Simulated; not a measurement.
# Sr2Cu2O4, a composed functional: a self-consistent calculation at fixed positions

Program: an electronic-structure code (development build), plane waves with its own PAW datasets. The cell is a slab in vacuum. It was generated, and needn't be a real material.

## Input

Lengths are in Å, energies in eV and positions fractional. Keys for the starting density, mixing and convergence are left out.

```yaml
crystal:
  lattice:
    - [3.693932, 0.0, 0.0]
    - [0.144709, 3.940806, 0.0]
    - [0.0, 0.0, 20.750987]
  atoms:
    - { symbol: Sr, position: [0.58316, 0.327163, 0.225804] }
    - { symbol: Sr, position: [0.060006, 0.855301, 0.356634] }
    - { symbol: Cu, position: [0.098547, 0.242935, 0.044423] }
    - { symbol: Cu, position: [0.104445, 0.799119, 0.13274] }
    - { symbol: O, position: [0.124501, 0.320241, 0.129734] }
    - { symbol: O, position: [0.142725, 0.755853, 0.045126] }
    - { symbol: O, position: [0.546166, 0.317927, 0.339692] }
    - { symbol: O, position: [0.076319, 0.831887, 0.232573] }
kpoints:
  mp_grid: { grid: [5, 5, 1], shift: [0.5, 0.5, 0.0] }
magnetization:
  spin_polarized: false
scf:
  occupations: { method: methfessel_paxton, width: 0.0829 }
  lower_state_search: "off"
hamiltonian:
  pseudopotentials: { kind: paw }
  xc: { exchange: { slater: 0.9, rpbe: 0.1 }, correlation: pbe }
basis:
  ecutwfc: 420
```

## Result

- Free energy: -22099.3888 eV per cell, -2762.4236 eV per atom (its zero depends on the PAW datasets)
- Energy extrapolated to zero smearing: -22099.3878 eV per cell
- Valence electrons: 82
- k-points at the start of the run: 13
- Spin: not polarised

Electrons near each atom are the smooth valence density's integral over a sphere (radii in Å: Sr 1.40, Cu 1.40, O 0.95). The spheres may overlap, only waves up to 11 Å⁻¹ are summed, and the values aren't ionic charges.

| Atom | Electrons |
|---|---|
| Sr 1 | 8.10 |
| Sr 2 | 8.01 |
| Cu 3 | 18.95 |
| Cu 4 | 19.17 |
| O 5 | 5.61 |
| O 6 | 5.54 |
| O 7 | 5.49 |
| O 8 | 5.50 |

Long-wave Fourier components of the smooth valence density, as its integral over the cell times exp(-iG·r), in electrons:

| h k l | d, Å | Re | Im |
|---|---|---|---|
| 0 0 1 | 20.751 | 33.6 | -53.6 |
| 0 0 2 | 10.376 | -0.81 | -27.0 |
| 0 0 3 | 6.917 | 4.94 | -23.1 |
| 0 0 4 | 5.188 | -11.5 | -17.6 |
| 0 0 5 | 4.150 | -1.07 | -0.88 |
| 0 1 0 | 3.941 | 4.76 | -1.14 |
| 0 1 1 | 3.872 | 5.10 | -6.88 |
| 0 1 -1 | 3.872 | -2.32 | -0.85 |
| 1 0 0 | 3.691 | 31.4 | -26.0 |
| 0 1 2 | 3.684 | 4.61 | -9.94 |
| 0 1 -2 | 3.684 | -3.37 | -7.29 |
| 1 0 1 | 3.634 | 11.8 | -35.9 |
| 1 0 -1 | 3.634 | 37.8 | -4.86 |
| 1 0 2 | 3.478 | -5.66 | -32.7 |

This state isn't known to be the ground state.
